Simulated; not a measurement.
# O2SeNd2, LDA with spin-orbit coupling: a self-consistent calculation at fixed positions

Program: an electronic-structure code (development build), plane waves with its own PAW datasets. The cell is a known structure type with other elements put in, at an estimated volume. It was generated, and needn't be a real material.

## Input

Lengths are in Å, energies in eV and positions fractional. Keys for the starting density, mixing and convergence are left out.

```yaml
crystal:
  lattice:
    - [4.061728, 0.0, 0.0]
    - [-2.030864, 3.517564, 0.0]
    - [0.0, 0.0, 6.989137]
  atoms:
    - { symbol: O, position: [0.3333, 0.6667, 0.64] }
    - { symbol: O, position: [0.6667, 0.3333, 0.36] }
    - { symbol: Se, position: [0.0, 0.0, 0.0] }
    - { symbol: Nd, position: [0.3333, 0.6667, 0.29], spin: 3, spin_axis: [0.0, 0.0, 1.0] }
    - { symbol: Nd, position: [0.6667, 0.3333, 0.71], spin: 3, spin_axis: [0.0, 0.0, 1.0] }
kpoints:
  mp_grid: { grid: [5, 5, 3], shift: [0.0, 0.0, 0.5] }
magnetization:
  noncollinear: true
  spin_orbit: true
scf:
  occupations: { method: fermi_dirac, width: 0.0263 }
hamiltonian:
  pseudopotentials: { kind: paw_fr }
  xc: lda
basis:
  ecutwfc: 420
```

## Result

- Free energy: -20804.8535 eV per cell, -4160.9707 eV per atom (its zero depends on the PAW datasets)
- Energy extrapolated to zero smearing: -20804.8381 eV per cell
- Valence electrons: 56
- k-points at the start of the run: 75 (the crystal's symmetry wasn't imposed)
- Spin: spinor wavefunctions
- Total spin moment of the cell: about (-0.1, 0.0, 5.8) μB

Electrons near each atom are the smooth valence density's integral over a sphere (radii in Å: O 0.95, Se 1.40, Nd 1.40). The spheres may overlap, only waves up to 11 Å⁻¹ are summed, and the values aren't ionic charges. The spin moments are the program's own, under a smooth weight round each atom that overlaps its neighbours', so an atom can show some of a neighbour's spin and they needn't add up to the total.

| Atom | Electrons | Spin moment (x, y, z), μB |
|---|---|---|
| O 1 | 5.61 | 0.00, 0.00, -0.01 |
| O 2 | 5.61 | 0.00, 0.00, 0.01 |
| Se 3 | 15.08 | 0.00, 0.00, -0.07 |
| Nd 4 | 11.52 | -0.03, 0.02, 2.78 |
| Nd 5 | 11.52 | -0.03, 0.01, 2.78 |

Long-wave Fourier components of the smooth valence density, as its integral over the cell times exp(-iG·r), in electrons:

| h k l | d, Å | Re | Im |
|---|---|---|---|
| 0 0 1 | 6.989 | 1.68 | 0.00 |
| 0 1 0 | 3.518 | -0.81 | -0.01 |
| 1 0 0 | 3.518 | -0.81 | 0.01 |
| 1 -1 0 | 3.518 | -0.83 | -0.01 |
| 0 0 2 | 3.495 | -3.47 | 0.01 |
| 0 1 1 | 3.142 | 21.4 | 0.00 |
| 0 1 -1 | 3.142 | 10.6 | 0.00 |
| 1 0 1 | 3.142 | 10.6 | 0.00 |
| 1 0 -1 | 3.142 | 21.4 | 0.00 |
| 1 -1 1 | 3.142 | 21.4 | 0.00 |
| 1 -1 -1 | 3.142 | 10.6 | 0.00 |
| 0 1 2 | 2.479 | 16.9 | 0.00 |
| 0 1 -2 | 2.479 | 12.1 | 0.00 |
| 1 0 2 | 2.479 | 12.1 | 0.00 |

This state isn't known to be the ground state. An open f shell has many self-consistent states, and a run often ends in a higher one.
